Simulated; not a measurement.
# B6Pu3, LDA: a self-consistent calculation at fixed positions

Program: an electronic-structure code (development build), plane waves with its own PAW datasets. The cell is a known structure type with other elements put in, at an estimated volume. It was generated, and needn't be a real material.

## Input

Lengths are in Å, energies in eV and positions fractional. Keys for the starting density, mixing and convergence are left out.

```yaml
crystal:
  lattice:
    - [2.23802203, 3.87636609, 0.0]
    - [-2.23802203, 3.87636609, 0.0]
    - [0.0, 0.0, 6.14659978]
  atoms:
    - { symbol: B, position: [0.16667, 0.16663, 0.5] }
    - { symbol: B, position: [0.83337, 0.3333, 0.83333] }
    - { symbol: B, position: [0.6667, 0.16667, 0.16667] }
    - { symbol: B, position: [0.83333, 0.83337, 0.5] }
    - { symbol: B, position: [0.16663, 0.6667, 0.83333] }
    - { symbol: B, position: [0.3333, 0.83333, 0.16667] }
    - { symbol: Pu, position: [0.5, 0.5, 0.5] }
    - { symbol: Pu, position: [0.5, 0.0, 0.83333] }
    - { symbol: Pu, position: [0.0, 0.5, 0.16667] }
kpoints:
  mp_grid: { grid: [5, 5, 3], shift: [0.0, 0.0, 0.0] }
magnetization:
  spin_polarized: false
scf:
  occupations: { method: gaussian, width: 0.0753 }
  lower_state_search: "off"
hamiltonian:
  pseudopotentials: { kind: paw }
  xc: lda
basis:
  ecutwfc: 420
```

## Result

- Free energy: -44921.6885 eV per cell, -4991.2987 eV per atom (its zero depends on the PAW datasets)
- Energy extrapolated to zero smearing: -44921.6661 eV per cell
- Valence electrons: 66
- k-points at the start of the run: 10
- Spin: not polarised

Electrons near each atom are the smooth valence density's integral over a sphere (radii in Å: B 1.15, Pu 1.40). The spheres may overlap, only waves up to 11 Å⁻¹ are summed, and the values aren't ionic charges.

| Atom | Electrons |
|---|---|
| B 1 | 2.71 |
| B 2 | 2.71 |
| B 3 | 2.71 |
| B 4 | 2.71 |
| B 5 | 2.71 |
| B 6 | 2.71 |
| Pu 7 | 13.84 |
| Pu 8 | 13.84 |
| Pu 9 | 13.84 |

Long-wave Fourier components of the smooth valence density, as the integral over the cell of the density times exp(-iG·r), in electrons:

| h k l | d, Å | Re | Im |
|---|---|---|---|
| 0 1 0 | 3.876 | -8.04 | 0.00 |
| 1 0 0 | 3.876 | -8.04 | 0.00 |
| 1 1 0 | 3.876 | -8.04 | 0.00 |
| 0 1 1 | 3.279 | 6.75 | 11.7 |
| 0 1 -1 | 3.279 | 6.75 | -11.7 |
| 1 0 1 | 3.279 | 6.75 | -11.7 |
| 1 0 -1 | 3.279 | 6.75 | 11.7 |
| 1 1 1 | 3.279 | -13.5 | 0.00 |
| 1 1 -1 | 3.279 | -13.5 | 0.00 |
| 0 1 2 | 2.408 | -4.17 | 7.23 |
| 0 1 -2 | 2.408 | -4.17 | -7.23 |
| 1 0 2 | 2.408 | -4.18 | -7.23 |
| 1 0 -2 | 2.408 | -4.18 | 7.23 |
| 1 1 2 | 2.408 | 8.35 | 0.00 |

This state isn't known to be the ground state.
